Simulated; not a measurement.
# LuBi2O4BrSe, r2SCAN: a self-consistent calculation at fixed positions

Program: an electronic-structure code (development build), plane waves with its own PAW datasets. The cell is a crystal's, with a point defect. It was generated, and needn't be a real material.

## Input

Lengths are in Å, energies in eV and positions fractional. Keys for the starting density, mixing and convergence are left out.

```yaml
crystal:
  lattice:
    - [4.01115, -0.053779, -0.035863]
    - [-0.053779, 4.172584, -0.038785]
    - [-0.085157, -0.092095, 9.520972]
  atoms:
    - { symbol: Lu, position: [0.985869, 0.011881, 0.996033] }
    - { symbol: Bi, position: [0.490249, 0.50749, 0.719251] }
    - { symbol: Bi, position: [0.499629, 0.463857, 0.281804] }
    - { symbol: O, position: [0.504516, 0.99504, 0.85287] }
    - { symbol: O, position: [0.020671, 0.51905, 0.858681] }
    - { symbol: O, position: [0.512692, 0.004903, 0.139684] }
    - { symbol: O, position: [0.992561, 0.517237, 0.144034] }
    - { symbol: Br, position: [0.013518, 0.991185, 0.496245] }
    - { symbol: Se, position: [0.125421, 0.019175, 0.701701] }
kpoints:
  mp_grid: { grid: [5, 4, 2], shift: [0.0, 0.0, 0.5] }
magnetization:
  spin_polarized: false
scf:
  occupations: { method: fermi_dirac }
  lower_state_search: "off"
hamiltonian:
  pseudopotentials: { kind: paw }
  xc: r2scan
basis:
  ecutwfc: 500
```

## Result

- Free energy: -50109.2395 eV per cell, -5567.6933 eV per atom (its zero depends on the PAW datasets)
- Energy extrapolated to zero smearing: -50109.2264 eV per cell
- Valence electrons: 102
- k-points at the start of the run: 20
- Spin: not polarised

Electrons near each atom are the smooth valence density's integral over a sphere (radii in Å: Lu 1.40, Bi 1.40, O 0.95, Br 1.40, Se 1.40). The spheres may overlap, only waves up to 11 Å⁻¹ are summed, and the values aren't ionic charges.

| Atom | Electrons |
|---|---|
| Lu 1 | 22.70 |
| Bi 2 | 12.84 |
| Bi 3 | 12.51 |
| O 4 | 5.71 |
| O 5 | 5.65 |
| O 6 | 5.59 |
| O 7 | 5.57 |
| Br 8 | 6.59 |
| Se 9 | 15.94 |

Long-wave Fourier components of the smooth valence density, as its integral over the cell times exp(-iG·r), in electrons:

| h k l | d, Å | Re | Im |
|---|---|---|---|
| 0 0 1 | 9.518 | 22.1 | 15.2 |
| 0 0 2 | 4.759 | -10.8 | -6.43 |
| 0 1 0 | 4.171 | 16.9 | -3.37 |
| 1 0 0 | 4.010 | 12.7 | -8.05 |
| 0 1 -1 | 3.848 | 16.8 | -12.2 |
| 0 1 1 | 3.793 | 13.9 | 11.8 |
| 1 0 -1 | 3.720 | 6.74 | -3.53 |
| 1 0 1 | 3.671 | 25.9 | 13.1 |
| 0 0 3 | 3.173 | 15.9 | -6.40 |
| 0 1 -2 | 3.167 | 26.7 | 6.57 |
| 0 1 2 | 3.107 | 25.9 | -4.47 |
| 1 0 -2 | 3.094 | 32.7 | 11.5 |
| 1 0 2 | 3.039 | 24.7 | 4.70 |
| 1 -1 0 | 2.930 | 25.0 | -5.28 |

This state isn't known to be the ground state.
